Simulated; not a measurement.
# CuBe, a composed functional: a self-consistent calculation at fixed positions

Program: an electronic-structure code (development build), plane waves with its own PAW datasets. The cell is a known structure type with other elements put in, at an estimated volume. It was generated, and needn't be a real material.

## Input

Lengths are in Å, energies in eV and positions fractional. Keys for the starting density, mixing and convergence are left out.

```yaml
crystal:
  lattice:
    - [0.0, 2.007513, 2.007513]
    - [2.007513, 0.0, 2.007513]
    - [2.007513, 2.007513, 0.0]
  atoms:
    - { symbol: Cu, position: [0.0, 0.0, 0.0] }
    - { symbol: Be, position: [0.5, 0.5, 0.5] }
kpoints:
  mp_grid: { grid: [8, 8, 8], shift: [0.0, 0.0, 0.0] }
magnetization:
  spin_polarized: false
scf:
  occupations: { method: cold, width: 0.0455 }
  lower_state_search: "off"
hamiltonian:
  pseudopotentials: { kind: paw }
  xc: { exchange: r2scan, correlation: pbe }
basis:
  ecutwfc: 500
```

## Result

- Free energy: -6721.8921 eV per cell, -3360.9461 eV per atom (its zero depends on the PAW datasets)
- Energy extrapolated to zero smearing: -6721.8918 eV per cell
- Valence electrons: 21
- k-points at the start of the run: 29
- Spin: not polarised

Electrons near each atom are the smooth valence density's integral over a sphere (radii in Å: Cu 1.40, Be 1.31). The spheres may overlap, only waves up to 11 Å⁻¹ are summed, and the values aren't ionic charges.

| Atom | Electrons |
|---|---|
| Cu 1 | 19.35 |
| Be 2 | 3.41 |

Long-wave Fourier components of the smooth valence density, as the integral over the cell of the density times exp(-iG·r), in electrons:

| h k l | d, Å | Re | Im |
|---|---|---|---|
| 0 0 1 | 2.318 | 12.4 | 0.00 |
| 0 1 0 | 2.318 | 12.4 | 0.00 |
| 1 0 0 | 2.318 | 12.4 | 0.00 |
| 1 1 1 | 2.318 | 12.4 | 0.00 |
| 0 1 1 | 2.007 | 11.4 | 0.00 |
| 1 0 1 | 2.007 | 11.4 | 0.00 |
| 1 1 0 | 2.007 | 11.4 | 0.00 |
| 0 1 -1 | 1.419 | 7.94 | 0.00 |
| 1 0 -1 | 1.419 | 7.94 | 0.00 |
| 1 1 2 | 1.419 | 7.94 | 0.00 |
| 1 2 1 | 1.419 | 7.94 | 0.00 |
| 1 -1 0 | 1.419 | 7.94 | 0.00 |
| 2 1 1 | 1.419 | 7.94 | 0.00 |
| 0 1 2 | 1.211 | 6.40 | 0.00 |

This state isn't known to be the ground state.
